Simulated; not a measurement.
# Ni2C2O6, PBE: a self-consistent calculation at fixed positions

Program: an electronic-structure code (development build), plane waves with its own PAW datasets. The cell is strained, with displaced atoms. It was generated, and needn't be a real material.

## Input

Lengths are in Å, energies in eV and positions fractional. Keys for the starting density, mixing and convergence are left out.

```yaml
crystal:
  lattice:
    - [4.643242, 0.009928, 0.010574]
    - [-2.313023, 4.030804, -0.010349]
    - [-2.307493, 1.334064, 4.951492]
  atoms:
    - { symbol: Ni, position: [0.019162, 0.033035, 0.007804] }
    - { symbol: Ni, position: [0.496431, 0.501064, 0.515986] }
    - { symbol: C, position: [0.234305, 0.7521, 0.753691] }
    - { symbol: C, position: [0.756463, 0.261788, 0.250403] }
    - { symbol: O, position: [0.987073, 0.459784, 0.751149] }
    - { symbol: O, position: [0.525112, 0.768321, 0.753519] }
    - { symbol: O, position: [0.247126, 0.047211, 0.73747] }
    - { symbol: O, position: [0.028577, 0.533788, 0.237869] }
    - { symbol: O, position: [0.49006, 0.257012, 0.239113] }
    - { symbol: O, position: [0.75572, 0.963429, 0.276446] }
kpoints:
  mp_grid: { grid: [5, 5, 4], shift: [0.0, 0.5, 0.5] }
magnetization:
  spin_polarized: false
scf:
  occupations: { method: fermi_dirac }
  lower_state_search: "off"
hamiltonian:
  pseudopotentials: { kind: paw }
  xc: pbe
basis:
  ecutwfc: 420
```

## Result

- Free energy: -15579.9784 eV per cell, -1557.9978 eV per atom (its zero depends on the PAW datasets)
- Energy extrapolated to zero smearing: -15579.8322 eV per cell
- Valence electrons: 80
- k-points at the start of the run: 50
- Spin: not polarised

Electrons near each atom are the smooth valence density's integral over a sphere (radii in Å: Ni 1.38, C 1.06, O 0.95). The spheres may overlap, only waves up to 11 Å⁻¹ are summed, and the values aren't ionic charges.

| Atom | Electrons |
|---|---|
| Ni 1 | 17.55 |
| Ni 2 | 17.47 |
| C 3 | 5.80 |
| C 4 | 6.22 |
| O 5 | 5.97 |
| O 6 | 5.90 |
| O 7 | 5.92 |
| O 8 | 5.96 |
| O 9 | 6.09 |
| O 10 | 5.89 |

Long-wave Fourier components of the smooth valence density, as the integral over the cell of the density times exp(-iG·r), in electrons:

| h k l | d, Å | Re | Im |
|---|---|---|---|
| 0 0 1 | 4.958 | -0.26 | 0.86 |
| 0 1 0 | 3.897 | -0.18 | -3.51 |
| 1 0 0 | 3.894 | 0.46 | -2.11 |
| 1 -1 -1 | 3.873 | 0.51 | -0.59 |
| 0 1 1 | 3.543 | 17.2 | -4.40 |
| 1 -1 0 | 3.542 | 18.0 | 2.12 |
| 1 0 -1 | 3.541 | 16.7 | 0.04 |
| 0 1 -1 | 2.738 | 32.1 | -1.81 |
| 1 0 1 | 2.737 | 35.3 | -3.51 |
| 1 -1 -2 | 2.722 | 36.6 | 4.49 |
| 0 0 2 | 2.479 | -1.76 | -3.81 |
| 1 -1 1 | 2.397 | -1.54 | 0.83 |
| 0 1 2 | 2.392 | -1.22 | 0.49 |
| 1 0 -2 | 2.391 | 1.81 | -2.69 |

This state isn't known to be the ground state. Spin polarisation was switched off, and a magnetic state may lie much lower.
